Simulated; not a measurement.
# WK2Cl6, a composed functional: a self-consistent calculation at fixed positions

Program: an electronic-structure code (development build), plane waves with its own PAW datasets. The cell is a known structure type with other elements put in, at an estimated volume. It was generated, and needn't be a real material.

## Input

Lengths are in Å, energies in eV and positions fractional. Keys for the starting density, mixing and convergence are left out.

```yaml
crystal:
  lattice:
    - [0.0, 4.933284, 4.933284]
    - [4.933284, 0.0, 4.933284]
    - [4.933284, 4.933284, 0.0]
  atoms:
    - { symbol: W, position: [0.0, 0.0, 0.0] }
    - { symbol: K, position: [0.25, 0.25, 0.25] }
    - { symbol: K, position: [0.75, 0.75, 0.75] }
    - { symbol: Cl, position: [0.2312, 0.7688, 0.7688] }
    - { symbol: Cl, position: [0.7688, 0.2312, 0.7688] }
    - { symbol: Cl, position: [0.7688, 0.2312, 0.2312] }
    - { symbol: Cl, position: [0.2312, 0.7688, 0.2312] }
    - { symbol: Cl, position: [0.7688, 0.7688, 0.2312] }
    - { symbol: Cl, position: [0.2312, 0.2312, 0.7688] }
kpoints:
  mp_grid: { grid: [3, 3, 3], shift: [0.0, 0.0, 0.0] }
magnetization:
  spin_polarized: false
scf:
  occupations: { method: fermi_dirac }
  lower_state_search: "off"
hamiltonian:
  pseudopotentials: { kind: paw }
  xc:
    exchange: { pbe: { weight: 1.0, kappa: 1.213, mu: 0.1547 } }
    correlation: pbe
basis:
  ecutwfc: 420
```

## Result

- Free energy: -19750.5962 eV per cell, -2194.5107 eV per atom (its zero depends on the PAW datasets)
- Energy extrapolated to zero smearing: -19750.4630 eV per cell
- Valence electrons: 74
- k-points at the start of the run: 4
- Spin: not polarised

Electrons near each atom are the smooth valence density's integral over a sphere (radii in Å: W 1.40, K 1.40, Cl 1.28). The spheres may overlap, only waves up to 11 Å⁻¹ are summed, and the values aren't ionic charges.

| Atom | Electrons |
|---|---|
| W 1 | 12.89 |
| K 2 | 7.79 |
| K 3 | 7.79 |
| Cl 4 | 6.32 |
| Cl 5 | 6.32 |
| Cl 6 | 6.32 |
| Cl 7 | 6.32 |
| Cl 8 | 6.32 |
| Cl 9 | 6.32 |

Long-wave Fourier components of the smooth valence density, as its integral over the cell times exp(-iG·r), in electrons:

| h k l | d, Å | Re | Im |
|---|---|---|---|
| 0 0 1 | 5.697 | 15.4 | 0.00 |
| 0 1 0 | 5.697 | 15.4 | 0.00 |
| 1 0 0 | 5.697 | 15.4 | 0.00 |
| 1 1 1 | 5.697 | 15.4 | 0.00 |
| 0 1 1 | 4.933 | 8.13 | 0.00 |
| 1 0 1 | 4.933 | 8.13 | 0.00 |
| 1 1 0 | 4.933 | 8.13 | 0.00 |
| 0 1 -1 | 3.488 | 11.7 | 0.00 |
| 1 0 -1 | 3.488 | 11.7 | 0.00 |
| 1 1 2 | 3.488 | 11.7 | 0.00 |
| 1 2 1 | 3.488 | 11.7 | 0.00 |
| 1 -1 0 | 3.488 | 11.7 | 0.00 |
| 2 1 1 | 3.488 | 11.7 | 0.00 |
| 0 1 2 | 2.975 | 6.41 | 0.00 |

This state isn't known to be the ground state.
